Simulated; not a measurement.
# Ni2Si2Yb, a composed functional: a self-consistent calculation at fixed positions

Program: an electronic-structure code (development build), plane waves with its own PAW datasets. The cell matches entry 1537821 of the Crystallography Open Database, at 1.010 times its volume per atom.

## Input

Lengths are in Å, energies in eV and positions fractional. Keys for the starting density, mixing and convergence are left out.

```yaml
crystal:
  lattice:
    - [0.0, 3.912619, 0.0]
    - [3.912619, 0.0, 0.0]
    - [1.95631, 1.95631, -4.77189]
  atoms:
    - { symbol: Ni, position: [0.75, 0.25, 0.5] }
    - { symbol: Ni, position: [0.25, 0.75, 0.5] }
    - { symbol: Si, position: [0.375, 0.375, 0.25] }
    - { symbol: Si, position: [0.625, 0.625, 0.75] }
    - { symbol: Yb, position: [0.0, 0.0, 0.0] }
kpoints:
  mp_grid: { grid: [5, 5, 4], shift: [0.0, 0.0, 0.0] }
magnetization:
  spin_polarized: false
scf:
  occupations: { method: fermi_dirac }
  lower_state_search: "off"
hamiltonian:
  pseudopotentials: { kind: paw }
  xc: { exchange: { slater: 0.78, rpw86: 0.22 }, correlation: lyp }
basis:
  ecutwfc: 420
```

## Result

- Free energy: -26312.2271 eV per cell, -5262.4454 eV per atom (its zero depends on the PAW datasets)
- Energy extrapolated to zero smearing: -26312.1299 eV per cell
- Valence electrons: 68
- k-points at the start of the run: 33
- Spin: not polarised

Electrons near each atom are the smooth valence density's integral over a sphere (radii in Å: Ni 1.38, Si 1.40, Yb 1.40). The spheres may overlap, only waves up to 11 Å⁻¹ are summed, and the values aren't ionic charges.

| Atom | Electrons |
|---|---|
| Ni 1 | 18.08 |
| Ni 2 | 18.08 |
| Si 3 | 3.79 |
| Si 4 | 3.79 |
| Yb 5 | 22.14 |

Long-wave Fourier components of the smooth valence density, as its integral over the cell times exp(-iG·r), in electrons:

| h k l | d, Å | Re | Im |
|---|---|---|---|
| 0 0 1 | 4.772 | -11.8 | 0.00 |
| 0 1 0 | 3.620 | 15.8 | 0.00 |
| 1 0 0 | 3.620 | 15.8 | 0.00 |
| 0 1 1 | 3.620 | 15.8 | 0.00 |
| 1 0 1 | 3.620 | 15.8 | 0.00 |
| 1 1 1 | 2.767 | -8.90 | 0.00 |
| 1 -1 0 | 2.767 | -8.90 | 0.00 |
| 0 1 2 | 2.468 | 15.1 | 0.00 |
| 0 1 -1 | 2.468 | 15.1 | 0.00 |
| 1 0 2 | 2.468 | 15.1 | 0.00 |
| 1 0 -1 | 2.468 | 15.1 | 0.00 |
| 1 1 0 | 2.393 | 37.9 | 0.00 |
| 1 1 2 | 2.393 | 37.9 | 0.00 |
| 1 -1 1 | 2.393 | 37.9 | 0.00 |

This state isn't known to be the ground state.
